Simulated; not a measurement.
# ZnPtC6N6, PBE: a self-consistent calculation at fixed positions

Program: an electronic-structure code (development build), plane waves with its own PAW datasets. The cell is strained, with displaced atoms. It was generated, and needn't be a real material.

## Input

Lengths are in Å, energies in eV and positions fractional. Keys for the starting density, mixing and convergence are left out.

```yaml
crystal:
  lattice:
    - [0.01052895, 5.2134895, 5.1145928]
    - [5.16708344, -0.00598127, 5.13110302]
    - [5.13945241, 5.20236869, 0.02164976]
  atoms:
    - { symbol: Zn, position: [0.514234, 0.50530704, 0.49270937] }
    - { symbol: Pt, position: [0.01558551, 0.99943259, 0.98770102] }
    - { symbol: C, position: [0.1927864, 0.17885679, 0.8143429] }
    - { symbol: C, position: [0.80199288, 0.80987528, 0.18971212] }
    - { symbol: C, position: [0.80947441, 0.19288034, 0.19110782] }
    - { symbol: C, position: [0.19371471, 0.81065434, 0.81594221] }
    - { symbol: C, position: [0.17977126, 0.81853998, 0.20171384] }
    - { symbol: C, position: [0.79881071, 0.19156568, 0.81363011] }
    - { symbol: "N", position: [0.3015609, 0.29199417, 0.70275224] }
    - { symbol: "N", position: [0.71861961, 0.71915553, 0.27413835] }
    - { symbol: "N", position: [0.70625241, 0.30027315, 0.29951998] }
    - { symbol: "N", position: [0.28573673, 0.70431669, 0.71340159] }
    - { symbol: "N", position: [0.29552196, 0.71055553, 0.28192412] }
    - { symbol: "N", position: [0.7011732, 0.29556818, 0.69713914] }
kpoints:
  mp_grid: { grid: [3, 3, 3], shift: [0.5, 0.0, 0.5] }
magnetization:
  spin_polarized: false
scf:
  occupations: { method: fermi_dirac }
  lower_state_search: "off"
hamiltonian:
  pseudopotentials: { kind: paw }
  xc: pbe
basis:
  ecutwfc: 420
```

## Result

- Free energy: -19636.7136 eV per cell, -1402.6224 eV per atom (its zero depends on the PAW datasets)
- Energy extrapolated to zero smearing: -19636.7136 eV per cell
- Valence electrons: 84
- k-points at the start of the run: 14
- Spin: not polarised

Electrons near each atom are the smooth valence density's integral over a sphere (radii in Å: Zn 1.40, Pt 1.40, C 1.06, N 1.02). The spheres may overlap, only waves up to 11 Å⁻¹ are summed, and the values aren't ionic charges.

| Atom | Electrons |
|---|---|
| Zn 1 | 11.48 |
| Pt 2 | 18.18 |
| C 3 | 5.03 |
| C 4 | 5.88 |
| C 5 | 4.86 |
| C 6 | 5.20 |
| C 7 | 5.26 |
| C 8 | 4.83 |
| N 9 | 5.39 |
| N 10 | 6.11 |
| N 11 | 5.46 |
| N 12 | 5.54 |
| N 13 | 5.66 |
| N 14 | 5.45 |

Long-wave Fourier components of the smooth valence density, as its integral over the cell times exp(-iG·r), in electrons:

| h k l | d, Å | Re | Im |
|---|---|---|---|
| 0 1 0 | 5.974 | 5.46 | 0.59 |
| 1 1 1 | 5.965 | 4.14 | 0.49 |
| 1 0 0 | 5.948 | 4.71 | -0.36 |
| 0 0 1 | 5.931 | 5.45 | 0.30 |
| 1 0 1 | 5.211 | 43.6 | -1.64 |
| 0 1 1 | 5.148 | 43.5 | 2.28 |
| 1 1 0 | 5.112 | 42.9 | -1.99 |
| 1 -1 0 | 3.668 | 13.9 | -2.94 |
| 1 1 2 | 3.656 | 14.0 | 1.12 |
| 2 1 1 | 3.651 | 13.2 | -3.54 |
| 0 1 -1 | 3.647 | 13.4 | -0.30 |
| 1 2 1 | 3.641 | 13.9 | -0.50 |
| 1 0 -1 | 3.614 | 12.9 | -2.90 |
| 1 -1 1 | 3.137 | 3.90 | -0.22 |

This state isn't known to be the ground state.
